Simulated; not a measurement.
# Sn2Ca6H4, PBE with spin-orbit coupling: a self-consistent calculation at fixed positions

Program: an electronic-structure code (development build), plane waves with its own PAW datasets. The cell is strained, with displaced atoms. It was generated, and needn't be a real material.

## Input

Lengths are in Å, energies in eV and positions fractional. Keys for the starting density, mixing and convergence are left out.

```yaml
crystal:
  lattice:
    - [4.346005, 5.621927, -0.151055]
    - [4.511039, -5.750605, 0.013144]
    - [0.081197, 0.075378, -5.163407]
  atoms:
    - { symbol: Sn, position: [0.688708, 0.283882, 0.79185] }
    - { symbol: Sn, position: [0.313248, 0.697907, 0.23659] }
    - { symbol: Ca, position: [0.116692, 0.888285, 0.811846] }
    - { symbol: Ca, position: [0.918799, 0.143905, 0.309405] }
    - { symbol: Ca, position: [0.605949, 0.80252, 0.756173] }
    - { symbol: Ca, position: [0.363512, 0.150595, 0.235923] }
    - { symbol: Ca, position: [0.834231, 0.591113, 0.292295] }
    - { symbol: Ca, position: [0.19434, 0.430109, 0.777928] }
    - { symbol: H, position: [0.12565, 0.179701, 0.986673] }
    - { symbol: H, position: [0.849374, 0.838641, 0.445865] }
    - { symbol: H, position: [0.846422, 0.866935, 0.943391] }
    - { symbol: H, position: [0.158769, 0.105532, 0.528013] }
kpoints:
  mp_grid: { grid: [3, 3, 4], shift: [0.0, 0.5, 0.5] }
magnetization:
  noncollinear: true
  spin_orbit: true
scf:
  occupations: { method: methfessel_paxton, width: 0.2997 }
hamiltonian:
  pseudopotentials: { kind: paw_fr }
  xc: pbe
basis:
  ecutwfc: 420
```

## Result

- Free energy: -23023.2447 eV per cell, -1918.6037 eV per atom (its zero depends on the PAW datasets)
- Energy extrapolated to zero smearing: -23023.2511 eV per cell
- Valence electrons: 92
- k-points at the start of the run: 18
- Spin: spinor wavefunctions, with every site's spin moment under 0.01 μB

Electrons near each atom are the smooth valence density's integral over a sphere (radii in Å: Sn 1.40, Ca 1.40, H 0.66). The spheres may overlap, only waves up to 11 Å⁻¹ are summed, and the values aren't ionic charges.

| Atom | Electrons |
|---|---|
| Sn 1 | 12.27 |
| Sn 2 | 12.35 |
| Ca 3 | 8.55 |
| Ca 4 | 8.49 |
| Ca 5 | 8.50 |
| Ca 6 | 8.51 |
| Ca 7 | 8.46 |
| Ca 8 | 8.46 |
| H 9 | 0.71 |
| H 10 | 0.69 |
| H 11 | 0.70 |
| H 12 | 0.71 |

Long-wave Fourier components of the smooth valence density, as its integral over the cell times exp(-iG·r), in electrons:

| h k l | d, Å | Re | Im |
|---|---|---|---|
| 0 1 0 | 7.086 | 0.39 | 0.65 |
| 1 0 0 | 6.885 | 1.60 | -3.24 |
| 1 -1 0 | 5.683 | -7.06 | 0.96 |
| 0 0 1 | 5.160 | 4.41 | 0.05 |
| 1 1 0 | 4.425 | 9.47 | -3.41 |
| 1 0 1 | 4.216 | -11.2 | -6.79 |
| 0 1 1 | 4.185 | 5.09 | -0.21 |
| 0 1 -1 | 4.157 | -4.56 | -0.20 |
| 1 0 -1 | 4.047 | 5.76 | -1.75 |
| 1 -1 1 | 3.878 | -4.19 | -1.86 |
| 1 -1 -1 | 3.765 | -0.88 | -3.00 |
| 0 2 0 | 3.543 | -17.6 | -4.58 |
| 1 -2 0 | 3.521 | 14.6 | -5.44 |
| 2 -1 0 | 3.446 | 12.9 | -1.94 |

This state isn't known to be the ground state.
